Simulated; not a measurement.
# PaNa3F8, r2SCAN: a self-consistent calculation at fixed positions

Program: an electronic-structure code (development build), plane waves with its own PAW datasets. The cell is strained, with displaced atoms. It was generated, and needn't be a real material.

## Input

Lengths are in Å, energies in eV and positions fractional. Keys for the starting density, mixing and convergence are left out.

```yaml
crystal:
  lattice:
    - [-0.009112, 5.40577, 0.078398]
    - [5.358654, -0.009112, 0.100061]
    - [2.57503, 2.620182, -5.318305]
  atoms:
    - { symbol: Pa, position: [0.990761, 0.00559, 0.000856] }
    - { symbol: Na, position: [0.24508, 0.745645, 0.498654] }
    - { symbol: Na, position: [0.744046, 0.248879, 0.50069] }
    - { symbol: Na, position: [0.487805, 0.503073, 0.001875] }
    - { symbol: F, position: [0.35282, 0.337986, 0.771278] }
    - { symbol: F, position: [0.342914, 0.874718, 0.774894] }
    - { symbol: F, position: [0.888892, 0.888311, 0.771833] }
    - { symbol: F, position: [0.887481, 0.378061, 0.750963] }
    - { symbol: F, position: [0.650603, 0.097959, 0.253428] }
    - { symbol: F, position: [0.646355, 0.646506, 0.23828] }
    - { symbol: F, position: [0.123609, 0.634963, 0.231457] }
    - { symbol: F, position: [0.114655, 0.108287, 0.234974] }
kpoints:
  mp_grid: { grid: [4, 4, 4], shift: [0.0, 0.5, 0.5] }
magnetization:
  spin_polarized: false
scf:
  occupations: { method: fermi_dirac, width: 0.1203 }
  lower_state_search: "off"
hamiltonian:
  pseudopotentials: { kind: paw }
  xc: r2scan
basis:
  ecutwfc: 500
```

## Result

- Free energy: -24621.2167 eV per cell, -2051.7681 eV per atom (its zero depends on the PAW datasets)
- Energy extrapolated to zero smearing: -24621.2167 eV per cell
- Valence electrons: 96
- k-points at the start of the run: 32
- Spin: not polarised

Electrons near each atom are the smooth valence density's integral over a sphere (radii in Å: Pa 1.40, Na 1.40, F 0.96). The spheres may overlap, only waves up to 11 Å⁻¹ are summed, and the values aren't ionic charges.

| Atom | Electrons |
|---|---|
| Pa 1 | 9.86 |
| Na 2 | 8.36 |
| Na 3 | 8.36 |
| Na 4 | 8.36 |
| F 5 | 6.77 |
| F 6 | 6.77 |
| F 7 | 6.80 |
| F 8 | 6.75 |
| F 9 | 6.78 |
| F 10 | 6.76 |
| F 11 | 6.76 |
| F 12 | 6.79 |

Long-wave Fourier components of the smooth valence density, as its integral over the cell times exp(-iG·r), in electrons:

| h k l | d, Å | Re | Im |
|---|---|---|---|
| 0 0 1 | 5.403 | 5.49 | -0.29 |
| 1 0 0 | 4.891 | 4.60 | -0.78 |
| 0 1 0 | 4.871 | 3.74 | 0.86 |
| 1 0 1 | 4.778 | 4.51 | -1.01 |
| 0 1 1 | 4.729 | 4.57 | 0.35 |
| 1 -1 0 | 3.812 | -0.49 | 0.92 |
| 1 1 1 | 3.796 | 0.00 | -0.37 |
| 1 1 0 | 3.177 | 24.8 | 1.13 |
| 1 -1 1 | 3.124 | 28.9 | 0.64 |
| 1 -1 -1 | 3.106 | 23.7 | 1.34 |
| 0 1 -1 | 3.042 | -4.57 | 1.55 |
| 1 1 2 | 3.040 | 23.8 | 1.26 |
| 1 0 -1 | 3.038 | -4.76 | -2.27 |
| 1 0 2 | 2.958 | -5.08 | -1.90 |

This state isn't known to be the ground state.
